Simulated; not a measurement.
# Co2Cs3O6, r2SCAN: a self-consistent calculation at fixed positions

Program: an electronic-structure code (development build), plane waves with its own PAW datasets. The cell is a crystal's, with a point defect. It was generated, and needn't be a real material.

## Input

Lengths are in Å, energies in eV and positions fractional. Keys for the starting density, mixing and convergence are left out.

```yaml
crystal:
  lattice:
    - [6.117881, -0.136343, -0.090317]
    - [-3.177017, 5.517202, -0.117179]
    - [-0.103903, -0.215649, 7.154032]
  atoms:
    - { symbol: Co, position: [0.996374, 0.49666, 0.661338], spin: 3.0 }
    - { symbol: Co, position: [0.513805, 0.514584, 0.005968], spin: -3.0 }
    - { symbol: Cs, position: [0.642227, 0.005465, 0.840608] }
    - { symbol: Cs, position: [0.999735, 0.643377, 0.162086] }
    - { symbol: Cs, position: [0.339495, 0.347358, 0.492917] }
    - { symbol: O, position: [0.420372, 0.199069, 0.152425] }
    - { symbol: O, position: [0.79906, 0.194256, 0.481956] }
    - { symbol: O, position: [0.772753, 0.577636, 0.815585] }
    - { symbol: O, position: [0.180055, 0.408056, 0.854206] }
    - { symbol: O, position: [0.225974, 0.822311, 0.507534] }
    - { symbol: O, position: [0.583464, 0.771433, 0.193098] }
kpoints:
  mp_grid: { grid: [4, 4, 3], shift: [0.5, 0.0, 0.5] }
magnetization:
  spin_polarized: true
scf:
  occupations: { method: fermi_dirac }
hamiltonian:
  pseudopotentials: { kind: paw }
  xc: r2scan
basis:
  ecutwfc: 500
```

## Result

- Free energy: -30723.9737 eV per cell, -2793.0885 eV per atom (its zero depends on the PAW datasets)
- Energy extrapolated to zero smearing: -30723.9480 eV per cell
- Valence electrons: 97
- k-points at the start of the run: 24
- Spin: collinear
- Total spin moment of the cell: about 0.9 μB

Electrons near each atom are the smooth valence density's integral over a sphere (radii in Å: Co 1.39, Cs 1.40, O 0.95). The spheres may overlap, only waves up to 11 Å⁻¹ are summed, and the values aren't ionic charges. The spin moments are the program's own, from other spheres that don't overlap.

| Atom | Electrons | Spin moment, μB |
|---|---|---|
| Co 1 | 16.26 | 2.75 |
| Co 2 | 16.47 | -2.63 |
| Cs 3 | 6.73 | 0.01 |
| Cs 4 | 6.73 | 0.02 |
| Cs 5 | 6.74 | 0.00 |
| O 6 | 5.38 | -0.88 |
| O 7 | 5.35 | 0.96 |
| O 8 | 5.57 | 0.18 |
| O 9 | 5.56 | 0.18 |
| O 10 | 5.34 | 1.00 |
| O 11 | 5.44 | -0.70 |

Long-wave Fourier components of the smooth valence density, as its integral over the cell times exp(-iG·r), in electrons:

| h k l | d, Å | Re | Im |
|---|---|---|---|
| 0 0 1 | 7.142 | 7.59 | 11.7 |
| 0 1 0 | 5.438 | -34.0 | 0.24 |
| 1 -1 0 | 5.434 | -4.79 | 0.43 |
| 1 0 0 | 5.228 | -5.03 | 1.66 |
| 0 1 -1 | 4.459 | -14.1 | 20.7 |
| 1 0 -1 | 4.336 | -19.4 | -9.89 |
| 1 -1 1 | 4.330 | 18.6 | -13.5 |
| 1 -1 -1 | 4.319 | 29.4 | 12.5 |
| 0 1 1 | 4.205 | -6.46 | -8.65 |
| 1 0 1 | 4.110 | -26.0 | 22.3 |
| 0 0 2 | 3.571 | 7.61 | -11.3 |
| 1 -2 0 | 3.182 | -10.3 | 4.46 |
| 0 1 -2 | 3.072 | -6.32 | -13.6 |
| 1 1 0 | 3.058 | -9.11 | 2.10 |

This state isn't known to be the ground state.
